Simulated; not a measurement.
# Si2O6Na4, PBE: a self-consistent calculation at fixed positions

Program: an electronic-structure code (development build), plane waves with its own PAW datasets. The cell is a slab in vacuum. It was generated, and needn't be a real material.

## Input

Lengths are in Å, energies in eV and positions fractional. Keys for the starting density, mixing and convergence are left out.

```yaml
crystal:
  lattice:
    - [5.033355, 0.0, 0.0]
    - [0.336228, 5.98634, 0.0]
    - [0.0, 0.0, 18.38132088]
  atoms:
    - { symbol: Si, position: [0.429959, 0.105237, 0.3950494] }
    - { symbol: Si, position: [0.931522, 0.781422, 0.39518373] }
    - { symbol: O, position: [0.484863, 0.236642, 0.47022807] }
    - { symbol: O, position: [0.988613, 0.198228, 0.60602349] }
    - { symbol: O, position: [0.483507, 0.766075, 0.60683971] }
    - { symbol: O, position: [0.990791, 0.672936, 0.46971301] }
    - { symbol: Na, position: [0.996739, 0.295387, 0.48894296] }
    - { symbol: Na, position: [0.487336, 0.14069, 0.58868095] }
    - { symbol: Na, position: [0.983969, 0.819037, 0.58766881] }
    - { symbol: Na, position: [0.492723, 0.613893, 0.48802834] }
    - { symbol: O, position: [0.108781, 0.02252, 0.39316029] }
    - { symbol: O, position: [0.608348, 0.86078, 0.39410741] }
kpoints:
  mp_grid: { grid: [4, 3, 1], shift: [0.5, 0.5, 0.0] }
magnetization:
  spin_polarized: false
scf:
  occupations: { method: fermi_dirac }
hamiltonian:
  pseudopotentials: { kind: paw }
  xc: pbe
basis:
  ecutwfc: 420
```

## Result

- Free energy: -10622.3328 eV per cell, -885.1944 eV per atom (its zero depends on the PAW datasets)
- Energy extrapolated to zero smearing: -10622.0802 eV per cell
- Valence electrons: 80
- k-points at the start of the run: 6
- Spin: not polarised

Electrons near each atom are the smooth valence density's integral over a sphere (radii in Å: Si 1.40, O 0.95, Na 1.40). The spheres may overlap, only waves up to 11 Å⁻¹ are summed, and the values aren't ionic charges.

| Atom | Electrons |
|---|---|
| Si 1 | 5.52 |
| Si 2 | 5.89 |
| O 3 | 5.76 |
| O 4 | 5.38 |
| O 5 | 5.36 |
| O 6 | 5.83 |
| Na 7 | 8.43 |
| Na 8 | 8.35 |
| Na 9 | 8.31 |
| Na 10 | 8.38 |
| O 11 | 5.82 |
| O 12 | 5.89 |

Long-wave Fourier components of the smooth valence density, as its integral over the cell times exp(-iG·r), in electrons:

| h k l | d, Å | Re | Im |
|---|---|---|---|
| 0 0 1 | 18.381 | -69.3 | 1.29 |
| 0 0 2 | 9.191 | 42.5 | -2.19 |
| 0 0 3 | 6.127 | -12.2 | 1.64 |
| 0 1 0 | 5.986 | 12.2 | 2.76 |
| 0 1 1 | 5.692 | -6.06 | -1.83 |
| 0 1 -1 | 5.692 | -9.60 | -1.32 |
| 1 0 0 | 5.025 | 0.06 | -0.49 |
| 0 1 2 | 5.016 | -5.58 | -2.12 |
| 0 1 -2 | 5.016 | -0.59 | -0.57 |
| 1 0 1 | 4.848 | -0.16 | 0.37 |
| 1 0 -1 | 4.848 | 0.00 | 0.50 |
| 0 0 4 | 4.595 | -9.54 | 1.58 |
| 1 0 2 | 4.409 | 0.25 | -0.27 |
| 1 0 -2 | 4.409 | -0.01 | -0.32 |

This state isn't known to be the ground state.
